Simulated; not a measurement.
# RuS4Cu2Ge, a composed functional: a self-consistent calculation at fixed positions

Program: an electronic-structure code (development build), plane waves with its own PAW datasets. The cell is a known structure type with other elements put in, then strained and with its atoms displaced. It was generated, and needn't be a real material.

## Input

Lengths are in Å, energies in eV and positions fractional. Keys for the starting density, mixing and convergence are left out.

```yaml
crystal:
  lattice:
    - [-0.042874, 5.48561, -0.0589]
    - [5.371851, -0.042874, 0.003719]
    - [2.660813, 2.779598, -5.51608]
  atoms:
    - { symbol: Ru, position: [0.994662, 0.995088, 0.016894] }
    - { symbol: S, position: [0.394434, 0.407324, 0.755552] }
    - { symbol: S, position: [0.619099, 0.14394, 0.260501] }
    - { symbol: S, position: [0.899988, 0.876155, 0.72625] }
    - { symbol: S, position: [0.137612, 0.58433, 0.283271] }
    - { symbol: Cu, position: [0.770947, 0.239678, 0.4779] }
    - { symbol: Cu, position: [0.238346, 0.743506, 0.515962] }
    - { symbol: Ge, position: [0.502227, 0.48134, 8.0e-06] }
kpoints:
  mp_grid: { grid: [2, 2, 2], shift: [0, 0, 0] }
magnetization:
  spin_polarized: false
scf:
  occupations: { method: fermi_dirac }
hamiltonian:
  pseudopotentials: { kind: paw }
  xc: { exchange: pbe, correlation: pbe, exx: { coeff: 0.115 } }
basis:
  ecutwfc: 420
```

## Result

The hybrid ran on the mesh above. Its free energy and density were then corrected to a 4×4×4 mesh, by adding the change that a PBE run showed between the two meshes.

- Free energy: -27033.4246 eV per cell, -3379.1781 eV per atom (its zero depends on the PAW datasets)
- Valence electrons: 92
- k-points at the start of the run: 8
- Spin: not polarised

Electrons near each atom are the smooth valence density's integral over a sphere (radii in Å: Ru 1.40, S 1.32, Cu 1.40, Ge 1.40). The spheres may overlap, only waves up to 11 Å⁻¹ are summed, and the values aren't ionic charges.

| Atom | Electrons |
|---|---|
| Ru 1 | 14.82 |
| S 2 | 5.46 |
| S 3 | 5.49 |
| S 4 | 5.42 |
| S 5 | 5.41 |
| Cu 6 | 18.76 |
| Cu 7 | 18.81 |
| Ge 8 | 13.15 |

Long-wave Fourier components of the smooth valence density, as its integral over the cell times exp(-iG·r), in electrons:

| h k l | d, Å | Re | Im |
|---|---|---|---|
| 0 0 1 | 5.487 | -10.7 | -2.03 |
| 1 0 1 | 4.948 | 0.62 | -0.27 |
| 1 0 0 | 4.864 | 4.49 | 0.02 |
| 0 1 0 | 4.827 | 0.09 | -1.53 |
| 0 1 1 | 4.822 | -5.03 | -3.00 |
| 1 -1 0 | 3.868 | -9.32 | 1.66 |
| 1 1 1 | 3.808 | -9.53 | -0.08 |
| 1 -1 1 | 3.185 | 50.7 | 6.89 |
| 1 1 2 | 3.149 | 47.0 | -9.53 |
| 1 -1 -1 | 3.138 | 48.2 | -14.1 |
| 1 1 0 | 3.108 | 50.2 | 13.1 |
| 1 0 2 | 3.074 | -2.42 | -1.76 |
| 0 1 -1 | 3.025 | 4.34 | -0.47 |
| 0 1 2 | 3.022 | 8.58 | -3.13 |

This state isn't known to be the ground state.
